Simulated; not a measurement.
# SnF3, a composed functional: a self-consistent calculation at fixed positions

Program: an electronic-structure code (development build), plane waves with its own PAW datasets. The cell is a crystal's, with a point defect. It was generated, and needn't be a real material.

## Input

Lengths are in Å, energies in eV and positions fractional. Keys for the starting density, mixing and convergence are left out.

```yaml
crystal:
  lattice:
    - [-0.01342, 4.02311, -0.000513]
    - [3.972611, -0.01342, 0.023029]
    - [1.95705, 2.005348, -3.885229]
  atoms:
    - { symbol: Sn, position: [0.029188, 0.043477, 0.998003] }
    - { symbol: F, position: [0.261576, 0.217793, 0.502058] }
    - { symbol: F, position: [0.729033, 0.814715, 0.482211] }
    - { symbol: F, position: [0.547844, 0.980726, 0.976691] }
kpoints:
  mp_grid: { grid: [3, 3, 3], shift: [0, 0, 0] }
magnetization:
  spin_polarized: false
scf:
  occupations: { method: fermi_dirac }
hamiltonian:
  pseudopotentials: { kind: paw }
  xc: { exchange: pbe, correlation: pbe, exx: { coeff: 0.248 } }
basis:
  ecutwfc: 420
```

## Result

The hybrid ran on the mesh above. Its free energy and density were then corrected to a 5×5×5 mesh, by adding the change that a PBE run showed between the two meshes.

- Free energy: -8450.6568 eV per cell, -2112.6642 eV per atom (its zero depends on the PAW datasets)
- Valence electrons: 35
- k-points at the start of the run: 14
- Spin: not polarised

Electrons near each atom are the smooth valence density's integral over a sphere (radii in Å: Sn 1.40, F 0.96). The spheres may overlap, only waves up to 11 Å⁻¹ are summed, and the values aren't ionic charges.

| Atom | Electrons |
|---|---|
| Sn 1 | 12.50 |
| F 2 | 6.73 |
| F 3 | 6.75 |
| F 4 | 6.79 |

Long-wave Fourier components of the smooth valence density, as its integral over the cell times exp(-iG·r), in electrons:

| h k l | d, Å | Re | Im |
|---|---|---|---|
| 0 0 1 | 3.896 | 3.19 | 0.41 |
| 1 0 1 | 3.575 | 4.98 | -0.46 |
| 1 0 0 | 3.575 | 1.99 | 0.06 |
| 0 1 0 | 3.556 | 18.2 | -2.15 |
| 0 1 1 | 3.523 | 11.6 | -0.65 |
| 1 -1 0 | 2.836 | 12.6 | 4.21 |
| 1 1 1 | 2.817 | 12.1 | -3.40 |
| 1 -1 1 | 2.302 | -6.12 | 0.46 |
| 1 1 0 | 2.292 | -7.75 | -1.33 |
| 1 -1 -1 | 2.284 | -6.18 | 2.26 |
| 1 1 2 | 2.274 | -7.91 | -3.38 |
| 0 1 -1 | 2.186 | 6.94 | -1.35 |
| 1 0 2 | 2.182 | -0.54 | -1.17 |
| 1 0 -1 | 2.182 | 2.11 | 0.69 |

This state isn't known to be the ground state.
